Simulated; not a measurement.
# SnMg2, ωPBEh: a self-consistent calculation at fixed positions

Program: an electronic-structure code (development build), plane waves with its own PAW datasets. The cell is a known structure type with other elements put in, at an estimated volume. It was generated, and needn't be a real material.

## Input

Lengths are in Å, energies in eV and positions fractional. Keys for the starting density, mixing and convergence are left out.

```yaml
crystal:
  lattice:
    - [0.0, 3.370801, 3.370801]
    - [3.370801, 0.0, 3.370801]
    - [3.370801, 3.370801, 0.0]
  atoms:
    - { symbol: Sn, position: [0.0, 0.0, 0.0] }
    - { symbol: Mg, position: [0.25, 0.25, 0.25] }
    - { symbol: Mg, position: [0.75, 0.75, 0.75] }
kpoints:
  mp_grid: { grid: [3, 3, 3], shift: [0, 0, 0] }
magnetization:
  spin_polarized: false
scf:
  occupations: { method: fermi_dirac, width: 0.0488 }
hamiltonian:
  pseudopotentials: { kind: paw }
  xc: wpbeh
basis:
  ecutwfc: 420
```

## Result

The hybrid ran on the mesh above. Its free energy and density were then corrected to a 5×5×5 mesh, by adding the change that a PBE run showed between the two meshes.

- Free energy: -9875.1028 eV per cell, -3291.7009 eV per atom (its zero depends on the PAW datasets)
- Valence electrons: 34
- k-points at the start of the run: 4
- Spin: not polarised

Electrons near each atom are the smooth valence density's integral over a sphere (radii in Å: Sn 1.40, Mg 1.40). The spheres may overlap, only waves up to 11 Å⁻¹ are summed, and the values aren't ionic charges.

| Atom | Electrons |
|---|---|
| Sn 1 | 12.48 |
| Mg 2 | 8.84 |
| Mg 3 | 8.84 |

Long-wave Fourier components of the smooth valence density, as its integral over the cell times exp(-iG·r), in electrons:

| h k l | d, Å | Re | Im |
|---|---|---|---|
| 0 0 1 | 3.892 | 10.0 | 0.00 |
| 0 1 0 | 3.892 | 10.0 | 0.00 |
| 1 0 0 | 3.892 | 10.0 | 0.00 |
| 1 1 1 | 3.892 | 10.0 | 0.00 |
| 0 1 1 | 3.371 | -5.77 | 0.00 |
| 1 0 1 | 3.371 | -5.77 | 0.00 |
| 1 1 0 | 3.371 | -5.77 | 0.00 |
| 0 1 -1 | 2.384 | 19.1 | 0.00 |
| 1 0 -1 | 2.384 | 19.1 | 0.00 |
| 1 1 2 | 2.384 | 19.1 | 0.00 |
| 1 2 1 | 2.384 | 19.1 | 0.00 |
| 1 -1 0 | 2.384 | 19.1 | 0.00 |
| 2 1 1 | 2.384 | 19.1 | 0.00 |
| 1 1 -1 | 2.033 | 5.19 | 0.00 |

This state isn't known to be the ground state.
